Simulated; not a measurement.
# BrClBa2H2, r2SCAN: a self-consistent calculation at fixed positions

Program: an electronic-structure code (development build), plane waves with its own PAW datasets. The cell is a crystal's, with a point defect. It was generated, and needn't be a real material.

## Input

Lengths are in Å, energies in eV and positions fractional. Keys for the starting density, mixing and convergence are left out.

```yaml
crystal:
  lattice:
    - [4.359499, 0.008581, -0.09293]
    - [0.008581, 4.547433, 0.022151]
    - [-0.151535, 0.036121, 7.185078]
  atoms:
    - { symbol: Br, position: [0.25212, 0.220346, 0.660194] }
    - { symbol: Cl, position: [0.758323, 0.760808, 0.353888] }
    - { symbol: Ba, position: [0.241579, 0.27194, 0.187563] }
    - { symbol: Ba, position: [0.731174, 0.800078, 0.804909] }
    - { symbol: H, position: [0.743905, 0.259323, 0.980708] }
    - { symbol: H, position: [0.242024, 0.786785, 0.997799] }
kpoints:
  mp_grid: { grid: [4, 4, 3], shift: [0.5, 0.0, 0.5] }
magnetization:
  spin_polarized: false
scf:
  occupations: { method: fermi_dirac }
  lower_state_search: "off"
hamiltonian:
  pseudopotentials: { kind: paw }
  xc: r2scan
basis:
  ecutwfc: 500
```

## Result

- Free energy: -15847.3734 eV per cell, -2641.2289 eV per atom (its zero depends on the PAW datasets)
- Energy extrapolated to zero smearing: -15847.3734 eV per cell
- Valence electrons: 36
- k-points at the start of the run: 24
- Spin: not polarised

Electrons near each atom are the smooth valence density's integral over a sphere (radii in Å: Br 1.40, Cl 1.28, Ba 1.40, H 0.66). The spheres may overlap, only waves up to 11 Å⁻¹ are summed, and the values aren't ionic charges.

| Atom | Electrons |
|---|---|
| Br 1 | 6.18 |
| Cl 2 | 6.23 |
| Ba 3 | 7.32 |
| Ba 4 | 7.38 |
| H 5 | 0.67 |
| H 6 | 0.67 |

Long-wave Fourier components of the smooth valence density, as its integral over the cell times exp(-iG·r), in electrons:

| h k l | d, Å | Re | Im |
|---|---|---|---|
| 0 0 1 | 7.180 | 0.72 | 0.44 |
| 0 1 0 | 4.547 | 2.47 | 0.29 |
| 1 0 0 | 4.356 | -0.16 | 0.44 |
| 0 1 1 | 3.859 | -1.85 | 1.54 |
| 0 1 -1 | 3.824 | 1.44 | -3.41 |
| 1 0 -1 | 3.797 | 1.79 | 0.18 |
| 1 0 1 | 3.656 | -2.05 | -1.82 |
| 0 0 2 | 3.590 | -7.64 | 0.72 |
| 1 1 0 | 3.152 | -12.6 | 0.76 |
| 1 -1 0 | 3.139 | 12.2 | 1.34 |
| 1 -1 -1 | 2.917 | -2.75 | 1.34 |
| 1 1 -1 | 2.912 | 2.44 | -0.32 |
| 1 1 1 | 2.861 | 3.18 | 0.63 |
| 1 -1 1 | 2.838 | -2.99 | -0.09 |

This state isn't known to be the ground state.
